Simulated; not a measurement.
# Mn2Ge2O2, a composed functional: a self-consistent calculation at fixed positions

Program: an electronic-structure code (development build), plane waves with its own PAW datasets. The cell is a known structure type with other elements put in, at an estimated volume. It was generated, and needn't be a real material.

## Input

Lengths are in Å, energies in eV and positions fractional. Keys for the starting density, mixing and convergence are left out.

```yaml
crystal:
  lattice:
    - [3.54176172, 0.0, 0.0]
    - [0.0, 7.41802294, 0.0]
    - [0.0, 0.0, 3.09388856]
  atoms:
    - { symbol: Mn, position: [0.25, 0.11568, 0.75] }
    - { symbol: Mn, position: [0.75, 0.88432, 0.25] }
    - { symbol: Ge, position: [0.25, 0.33003, 0.25] }
    - { symbol: Ge, position: [0.75, 0.66997, 0.75] }
    - { symbol: O, position: [0.25, 0.95168, 0.25] }
    - { symbol: O, position: [0.75, 0.04832, 0.75] }
kpoints:
  mp_grid: { grid: [5, 3, 6], shift: [0.0, 0.0, 0.0] }
magnetization:
  spin_polarized: false
scf:
  occupations: { method: tetrahedron }
  lower_state_search: "off"
hamiltonian:
  pseudopotentials: { kind: paw }
  xc: { exchange: r2scan, correlation: pbesol }
basis:
  ecutwfc: 500
```

## Result

- Free energy: -17567.1238 eV per cell, -2927.8540 eV per atom (its zero depends on the PAW datasets)
- Valence electrons: 70
- k-points at the start of the run: 24
- Spin: not polarised

Electrons near each atom are the smooth valence density's integral over a sphere (radii in Å: Mn 1.40, Ge 1.40, O 0.95). The spheres may overlap, only waves up to 11 Å⁻¹ are summed, and the values aren't ionic charges.

| Atom | Electrons |
|---|---|
| Mn 1 | 16.00 |
| Mn 2 | 16.00 |
| Ge 3 | 12.99 |
| Ge 4 | 12.99 |
| O 5 | 5.88 |
| O 6 | 5.88 |

Long-wave Fourier components of the smooth valence density, as its integral over the cell times exp(-iG·r), in electrons:

| h k l | d, Å | Re | Im |
|---|---|---|---|
| 0 1 0 | 7.418 | 19.2 | 0.00 |
| 0 2 0 | 3.709 | -0.93 | 0.00 |
| 1 1 0 | 3.196 | -29.2 | 0.00 |
| 1 -1 0 | 3.196 | 29.2 | 0.00 |
| 0 1 1 | 2.856 | -0.23 | 0.00 |
| 0 1 -1 | 2.856 | 0.23 | 0.00 |
| 1 2 0 | 2.562 | 0.72 | 0.00 |
| 1 -2 0 | 2.562 | -0.72 | 0.00 |
| 0 3 0 | 2.473 | 11.1 | 0.00 |
| 0 2 1 | 2.376 | 35.6 | 0.00 |
| 0 2 -1 | 2.376 | -35.6 | 0.00 |
| 1 0 1 | 2.330 | -6.32 | 0.00 |
| 1 0 -1 | 2.330 | 6.32 | 0.00 |
| 1 1 1 | 2.223 | 13.4 | 0.00 |

This state isn't known to be the ground state.
